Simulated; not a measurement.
# La2Pd4Si4, PBE: a self-consistent calculation at fixed positions

Program: an electronic-structure code (development build), plane waves with its own PAW datasets. The cell is strained, with displaced atoms. It was generated, and needn't be a real material.

## Input

Lengths are in Å, energies in eV and positions fractional. Keys for the starting density, mixing and convergence are left out.

```yaml
crystal:
  lattice:
    - [-2.202652, 2.052462, 4.877694]
    - [4.271602, -0.077588, -0.024333]
    - [2.047475, 6.343751, -5.025796]
  atoms:
    - { symbol: La, position: [0.996736, 0.016065, 0.009532] }
    - { symbol: La, position: [0.491457, 0.00734, 0.509974] }
    - { symbol: Pd, position: [0.085219, 0.234695, 0.6184] }
    - { symbol: Pd, position: [0.645793, 0.241003, 0.135563] }
    - { symbol: Pd, position: [0.371287, 0.757564, 0.869316] }
    - { symbol: Pd, position: [0.870006, 0.738874, 0.381275] }
    - { symbol: Si, position: [0.055485, 0.356212, 0.307517] }
    - { symbol: Si, position: [0.575371, 0.38462, 0.824461] }
    - { symbol: Si, position: [0.457636, 0.633691, 0.188956] }
    - { symbol: Si, position: [0.939449, 0.631642, 0.688343] }
kpoints:
  mp_grid: { grid: [4, 5, 3], shift: [0.5, 0.5, 0.0] }
magnetization:
  spin_polarized: false
scf:
  occupations: { method: fermi_dirac }
  lower_state_search: "off"
hamiltonian:
  pseudopotentials: { kind: paw }
  xc: pbe
basis:
  ecutwfc: 420
```

## Result

- Free energy: -42943.2870 eV per cell, -4294.3287 eV per atom (its zero depends on the PAW datasets)
- Energy extrapolated to zero smearing: -42943.2018 eV per cell
- Valence electrons: 110
- k-points at the start of the run: 30
- Spin: not polarised

Electrons near each atom are the smooth valence density's integral over a sphere (radii in Å: La 1.40, Pd 1.40, Si 1.40). The spheres may overlap, only waves up to 11 Å⁻¹ are summed, and the values aren't ionic charges.

| Atom | Electrons |
|---|---|
| La 1 | 8.27 |
| La 2 | 8.26 |
| Pd 3 | 17.58 |
| Pd 4 | 17.71 |
| Pd 5 | 17.59 |
| Pd 6 | 17.66 |
| Si 7 | 3.79 |
| Si 8 | 3.58 |
| Si 9 | 3.71 |
| Si 10 | 3.83 |

Long-wave Fourier components of the smooth valence density, as the integral over the cell of the density times exp(-iG·r), in electrons:

| h k l | d, Å | Re | Im |
|---|---|---|---|
| 0 0 1 | 7.812 | -1.86 | -0.48 |
| 1 0 0 | 5.068 | 3.82 | 4.77 |
| 1 0 -1 | 4.900 | -46.0 | -1.60 |
| 1 -1 -1 | 3.932 | 5.45 | 2.33 |
| 0 0 2 | 3.906 | 5.65 | -1.20 |
| 0 1 0 | 3.896 | 8.21 | -0.78 |
| 1 0 1 | 3.807 | 5.68 | -0.80 |
| 1 -1 0 | 3.786 | -4.00 | 2.36 |
| 0 1 1 | 3.664 | -1.58 | 1.24 |
| 1 0 -2 | 3.600 | -0.33 | 2.73 |
| 0 1 -1 | 3.333 | 2.32 | -1.18 |
| 1 -1 -2 | 3.290 | -0.94 | -1.62 |
| 1 -1 1 | 3.049 | -33.9 | 0.51 |
| 0 1 2 | 2.938 | -34.2 | -2.99 |

This state isn't known to be the ground state.
